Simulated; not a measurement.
# Ce2As2ZnCdO2, PBE: a self-consistent calculation at fixed positions

Program: an electronic-structure code (development build), plane waves with its own PAW datasets. The cell is a crystal's, with a point defect. It was generated, and needn't be a real material.

## Input

Lengths are in Å, energies in eV and positions fractional. Keys for the starting density, mixing and convergence are left out.

```yaml
crystal:
  lattice:
    - [4.158608, -0.001627, -0.062505]
    - [-0.001627, 4.265085, -0.117944]
    - [-0.136796, -0.258126, 9.103533]
  atoms:
    - { symbol: Ce, position: [0.200672, 0.240666, 0.111759] }
    - { symbol: Ce, position: [0.747059, 0.766003, 0.880305] }
    - { symbol: As, position: [0.240872, 0.233176, 0.695037] }
    - { symbol: As, position: [0.728714, 0.788558, 0.316834] }
    - { symbol: Zn, position: [0.746692, 0.250138, 0.498092] }
    - { symbol: Cd, position: [0.277311, 0.68827, 0.501354] }
    - { symbol: O, position: [0.735761, 0.230109, 0.00704] }
    - { symbol: O, position: [0.239829, 0.787198, 0.016417] }
kpoints:
  mp_grid: { grid: [4, 4, 2], shift: [0.5, 0.5, 0.0] }
magnetization:
  spin_polarized: false
scf:
  occupations: { method: fermi_dirac }
  lower_state_search: "off"
hamiltonian:
  pseudopotentials: { kind: paw }
  xc: pbe
basis:
  ecutwfc: 420
```

## Result

- Free energy: -35579.8861 eV per cell, -4447.4858 eV per atom (its zero depends on the PAW datasets)
- Energy extrapolated to zero smearing: -35579.6224 eV per cell
- Valence electrons: 98
- k-points at the start of the run: 16
- Spin: not polarised

Electrons near each atom are the smooth valence density's integral over a sphere (radii in Å: Ce 1.40, As 1.40, Zn 1.40, Cd 1.40, O 0.95). The spheres may overlap, only waves up to 11 Å⁻¹ are summed, and the values aren't ionic charges.

| Atom | Electrons |
|---|---|
| Ce 1 | 9.56 |
| Ce 2 | 9.35 |
| As 3 | 14.04 |
| As 4 | 14.07 |
| Zn 5 | 11.20 |
| Cd 6 | 18.82 |
| O 7 | 5.74 |
| O 8 | 5.73 |

Long-wave Fourier components of the smooth valence density, as its integral over the cell times exp(-iG·r), in electrons:

| h k l | d, Å | Re | Im |
|---|---|---|---|
| 0 0 1 | 9.090 | -13.6 | -0.05 |
| 0 0 2 | 4.545 | 21.0 | -0.19 |
| 0 1 0 | 4.260 | 1.13 | 4.66 |
| 1 0 0 | 4.157 | -1.96 | -5.78 |
| 0 1 -1 | 3.943 | -5.78 | -4.56 |
| 1 0 -1 | 3.824 | -8.50 | 4.33 |
| 0 1 1 | 3.777 | 19.6 | -7.23 |
| 1 0 1 | 3.738 | 17.5 | 5.59 |
| 0 1 -2 | 3.199 | 17.4 | 3.63 |
| 1 0 -2 | 3.115 | 22.8 | -1.29 |
| 0 0 3 | 3.030 | -0.12 | -4.45 |
| 0 1 2 | 3.025 | -27.9 | 5.77 |
| 1 0 2 | 3.022 | -25.8 | -6.98 |
| 1 -1 0 | 2.978 | -0.32 | 10.6 |

This state isn't known to be the ground state.
